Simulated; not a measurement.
# Si2N, r2SCAN: a self-consistent calculation at fixed positions

Program: an electronic-structure code (development build), plane waves with its own PAW datasets. The cell is a crystal's, with a point defect. It was generated, and needn't be a real material.

## Input

Lengths are in Å, energies in eV and positions fractional. Keys for the starting density, mixing and convergence are left out.

```yaml
crystal:
  lattice:
    - [1.445973, 2.550088, 0.030725]
    - [-2.938559, 0.026905, -0.045629]
    - [0.121385, 0.0243, 7.896165]
  atoms:
    - { symbol: Si, position: [0.698993, 0.339935, 0.242706] }
    - { symbol: Si, position: [0.364998, 0.690737, 0.743694] }
    - { symbol: "N", position: [0.652578, 0.329092, 0.745245] }
kpoints:
  mp_grid: { grid: [7, 7, 3], shift: [0.0, 0.5, 0.5] }
magnetization:
  spin_polarized: false
scf:
  occupations: { method: gaussian, width: 0.1192 }
  lower_state_search: "off"
hamiltonian:
  pseudopotentials: { kind: paw }
  xc: r2scan
basis:
  ecutwfc: 500
```

## Result

- Free energy: -1660.5808 eV per cell, -553.5269 eV per atom (its zero depends on the PAW datasets)
- Energy extrapolated to zero smearing: -1660.5718 eV per cell
- Valence electrons: 13
- k-points at the start of the run: 74
- Spin: not polarised

Electrons near each atom are the smooth valence density's integral over a sphere (radii in Å: Si 1.40, N 1.02). The spheres may overlap, only waves up to 11 Å⁻¹ are summed, and the values aren't ionic charges.

| Atom | Electrons |
|---|---|
| Si 1 | 2.73 |
| Si 2 | 5.15 |
| N 3 | 5.37 |

Long-wave Fourier components of the smooth valence density, as its integral over the cell times exp(-iG·r), in electrons:

| h k l | d, Å | Re | Im |
|---|---|---|---|
| 0 0 1 | 7.893 | -0.12 | 4.58 |
| 0 0 2 | 3.947 | -7.37 | -0.53 |
| 0 0 3 | 2.631 | 0.27 | -3.11 |
| 0 1 0 | 2.569 | -1.94 | -2.60 |
| 1 0 0 | 2.563 | -2.38 | 2.57 |
| 1 -1 0 | 2.529 | -1.89 | -2.60 |
| 0 1 -1 | 2.460 | -1.81 | 1.42 |
| 1 0 1 | 2.443 | -1.66 | -1.98 |
| 1 0 -1 | 2.433 | 1.79 | 1.89 |
| 1 -1 1 | 2.429 | 1.99 | -1.23 |
| 0 1 1 | 2.426 | 1.91 | -1.31 |
| 1 -1 -1 | 2.387 | -1.93 | 1.31 |
| 0 1 -2 | 2.177 | 1.48 | 2.05 |
| 1 -1 2 | 2.159 | 1.15 | 2.22 |

This state isn't known to be the ground state.
